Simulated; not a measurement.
# LaCu, PBE: a self-consistent calculation at fixed positions

Program: an electronic-structure code (development build), plane waves with its own PAW datasets. The cell is a known structure type with other elements put in, then strained and with its atoms displaced. It was generated, and needn't be a real material.

## Input

Lengths are in Å, energies in eV and positions fractional. Keys for the starting density, mixing and convergence are left out.

```yaml
crystal:
  lattice:
    - [3.60653, -0.001083, -0.009203]
    - [-0.001083, 3.577555, 0.012238]
    - [-0.009473, 0.012597, 3.719364]
  atoms:
    - { symbol: La, position: [0.472202, 0.530687, 0.480398] }
    - { symbol: Cu, position: [0.010885, 0.003297, 0.930001] }
kpoints:
  mp_grid: { grid: [5, 5, 5], shift: [0.5, 0.0, 0.0] }
magnetization:
  spin_polarized: false
scf:
  occupations: { method: fermi_dirac }
  lower_state_search: "off"
hamiltonian:
  pseudopotentials: { kind: paw }
  xc: pbe
basis:
  ecutwfc: 420
```

## Result

- Free energy: -12875.4776 eV per cell, -6437.7388 eV per atom (its zero depends on the PAW datasets)
- Energy extrapolated to zero smearing: -12875.4390 eV per cell
- Valence electrons: 30
- k-points at the start of the run: 63
- Spin: not polarised

Electrons near each atom are the smooth valence density's integral over a sphere (radii in Å: La 1.40, Cu 1.40). The spheres may overlap, only waves up to 11 Å⁻¹ are summed, and the values aren't ionic charges.

| Atom | Electrons |
|---|---|
| La 1 | 8.28 |
| Cu 2 | 18.39 |

Long-wave Fourier components of the smooth valence density, as its integral over the cell times exp(-iG·r), in electrons:

| h k l | d, Å | Re | Im |
|---|---|---|---|
| 0 0 1 | 3.719 | 8.95 | 6.11 |
| 1 0 0 | 3.607 | 10.5 | -2.00 |
| 0 1 0 | 3.578 | 10.6 | 0.68 |
| 1 0 -1 | 2.596 | 14.8 | -6.43 |
| 0 1 1 | 2.587 | 15.3 | 5.29 |
| 1 0 1 | 2.583 | 15.4 | 5.76 |
| 0 1 -1 | 2.570 | 14.8 | -6.88 |
| 1 -1 0 | 2.541 | 16.0 | 0.38 |
| 1 1 0 | 2.539 | 16.1 | -1.24 |
| 1 -1 -1 | 2.106 | 8.62 | -5.94 |
| 1 1 1 | 2.098 | 9.24 | 3.84 |
| 1 1 -1 | 2.096 | 8.35 | -5.66 |
| 1 -1 1 | 2.090 | 9.25 | 3.64 |
| 0 0 2 | 1.860 | 7.75 | 8.47 |

This state isn't known to be the ground state.
